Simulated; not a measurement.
# Cu4Bi4S8, a composed functional: a self-consistent calculation at fixed positions

Program: an electronic-structure code (development build), plane waves with its own PAW datasets. The cell is a slab in vacuum. It was generated, and needn't be a real material.

## Input

Lengths are in Å, energies in eV and positions fractional. Keys for the starting density, mixing and convergence are left out.

```yaml
crystal:
  lattice:
    - [3.892278, 0.0, 0.0]
    - [0.185714, 16.729931, 0.0]
    - [0.0, 0.0, 16.6866]
  atoms:
    - { symbol: Cu, position: [0.690123, 0.152793, 0.037395], spin: 1.0 }
    - { symbol: Cu, position: [0.213443, 0.579846, 0.221204], spin: -1.0 }
    - { symbol: Cu, position: [0.679488, 0.208621, 0.271927], spin: 1.0 }
    - { symbol: Cu, position: [0.207213, 0.780297, 0.090735], spin: -1.0 }
    - { symbol: Bi, position: [0.209456, 0.984704, 0.164055] }
    - { symbol: Bi, position: [0.741124, 0.559411, 0.012833] }
    - { symbol: Bi, position: [0.202039, 0.370442, 0.12788] }
    - { symbol: Bi, position: [0.71571, 0.798983, 0.316846] }
    - { symbol: S, position: [0.148829, 0.962836, 0.321477] }
    - { symbol: S, position: [0.695958, 0.500367, 0.225595] }
    - { symbol: S, position: [0.181332, 0.287519, 0.263052] }
    - { symbol: S, position: [0.733302, 0.833766, 0.160695] }
    - { symbol: S, position: [0.699457, 0.099068, 0.179396] }
    - { symbol: S, position: [0.257358, 0.639613, 0.089443] }
    - { symbol: S, position: [0.743161, 0.298255, 0.047992] }
    - { symbol: S, position: [0.168116, 0.682452, 0.31068] }
kpoints:
  mp_grid: { grid: [5, 1, 1], shift: [0.0, 0.0, 0.0] }
magnetization:
  spin_polarized: true
scf:
  occupations: { method: fermi_dirac, width: 0.0604 }
hamiltonian:
  pseudopotentials: { kind: paw }
  xc: { exchange: { pbe: 0.69, slater: 0.31 }, correlation: pbe }
basis:
  ecutwfc: 420
```

## Result

- Free energy: -82544.3950 eV per cell, -5159.0247 eV per atom (its zero depends on the PAW datasets)
- Energy extrapolated to zero smearing: -82544.3425 eV per cell
- Valence electrons: 184
- k-points at the start of the run: 3
- Spin: collinear
- Total spin moment of the cell: about -0.2 μB

Electrons near each atom are the smooth valence density's integral over a sphere (radii in Å: Cu 1.40, Bi 1.40, S 1.32). The spheres may overlap, only waves up to 11 Å⁻¹ are summed, and the values aren't ionic charges. The spin moments are the program's own, from other spheres that don't overlap.

| Atom | Electrons | Spin moment, μB |
|---|---|---|
| Cu 1 | 18.06 | 0.00 |
| Cu 2 | 18.54 | -0.01 |
| Cu 3 | 18.30 | 0.00 |
| Cu 4 | 18.29 | -0.01 |
| Bi 5 | 12.63 | 0.00 |
| Bi 6 | 12.68 | -0.04 |
| Bi 7 | 12.66 | 0.00 |
| Bi 8 | 12.62 | 0.00 |
| S 9 | 5.03 | 0.00 |
| S 10 | 5.11 | -0.01 |
| S 11 | 5.20 | 0.00 |
| S 12 | 5.23 | 0.00 |
| S 13 | 5.20 | 0.00 |
| S 14 | 5.22 | -0.01 |
| S 15 | 5.23 | 0.00 |
| S 16 | 5.20 | 0.00 |

Long-wave Fourier components of the smooth valence density, as its integral over the cell times exp(-iG·r), in electrons:

| h k l | d, Å | Re | Im |
|---|---|---|---|
| 0 1 0 | 16.730 | -3.78 | 5.47 |
| 0 0 1 | 16.687 | 72.8 | -127 |
| 0 1 1 | 11.815 | -2.00 | -5.56 |
| 0 1 -1 | 11.815 | -14.4 | -3.47 |
| 0 2 0 | 8.365 | -22.3 | -21.9 |
| 0 0 2 | 8.343 | -30.2 | -53.6 |
| 0 2 1 | 7.478 | -9.51 | 0.88 |
| 0 2 -1 | 7.478 | 6.45 | -30.6 |
| 0 1 2 | 7.466 | -2.44 | 0.89 |
| 0 1 -2 | 7.466 | -1.01 | -6.28 |
| 0 2 2 | 5.907 | 0.29 | -9.49 |
| 0 2 -2 | 5.907 | -1.97 | 1.70 |
| 0 3 0 | 5.577 | -25.1 | 16.0 |
| 0 0 3 | 5.562 | 12.0 | -1.49 |

This state isn't known to be the ground state.
